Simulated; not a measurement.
# YOs5, PBE: a self-consistent calculation at fixed positions

Program: an electronic-structure code (development build), plane waves with its own PAW datasets. The cell is a known structure type with other elements put in, then strained and with its atoms displaced. It was generated, and needn't be a real material.

## Input

Lengths are in Å, energies in eV and positions fractional. Keys for the starting density, mixing and convergence are left out.

```yaml
crystal:
  lattice:
    - [2.668308, 4.468006, 0.056868]
    - [-2.59538, 4.425901, 0.121924]
    - [-0.052709, 0.083634, 4.219121]
  atoms:
    - { symbol: "Y", position: [0.009978, 0.98486, 0.013736] }
    - { symbol: Os, position: [0.498306, 0.538638, 0.478559] }
    - { symbol: Os, position: [0.449971, 0.029813, 0.500493] }
    - { symbol: Os, position: [0.995484, 0.516332, 0.463817] }
    - { symbol: Os, position: [0.324757, 0.31609, 0.951257] }
    - { symbol: Os, position: [0.663541, 0.679503, 0.015202] }
kpoints:
  mp_grid: { grid: [4, 4, 4], shift: [0.5, 0.5, 0.5] }
magnetization:
  spin_polarized: false
scf:
  occupations: { method: fermi_dirac }
  lower_state_search: "off"
hamiltonian:
  pseudopotentials: { kind: paw }
  xc: pbe
basis:
  ecutwfc: 420
```

## Result

- Free energy: -60768.6846 eV per cell, -10128.1141 eV per atom (its zero depends on the PAW datasets)
- Energy extrapolated to zero smearing: -60768.5731 eV per cell
- Valence electrons: 91
- k-points at the start of the run: 32
- Spin: not polarised

Electrons near each atom are the smooth valence density's integral over a sphere (radii in Å: Y 1.40, Os 1.40). The spheres may overlap, only waves up to 11 Å⁻¹ are summed, and the values aren't ionic charges.

| Atom | Electrons |
|---|---|
| Y 1 | 9.03 |
| Os 2 | 15.39 |
| Os 3 | 15.48 |
| Os 4 | 15.35 |
| Os 5 | 15.28 |
| Os 6 | 15.34 |

Long-wave Fourier components of the smooth valence density, as its integral over the cell times exp(-iG·r), in electrons:

| h k l | d, Å | Re | Im |
|---|---|---|---|
| 1 0 0 | 4.562 | -16.0 | -4.54 |
| 0 1 0 | 4.495 | -14.6 | 2.52 |
| 1 1 0 | 4.444 | -19.3 | -3.93 |
| 0 0 1 | 4.216 | -4.77 | -2.43 |
| 0 1 1 | 3.141 | 10.9 | 1.51 |
| 1 1 1 | 3.122 | 0.93 | 1.07 |
| 1 0 -1 | 3.098 | 2.26 | 4.61 |
| 1 0 1 | 3.094 | 8.94 | 0.22 |
| 0 1 -1 | 3.012 | 2.55 | -2.70 |
| 1 1 -1 | 2.999 | 6.77 | 2.81 |
| 1 -1 0 | 2.631 | 12.9 | -3.18 |
| 2 1 0 | 2.600 | 11.2 | 6.61 |
| 1 2 0 | 2.563 | 12.1 | 4.22 |
| 2 0 0 | 2.281 | 14.7 | 3.27 |

This state isn't known to be the ground state.
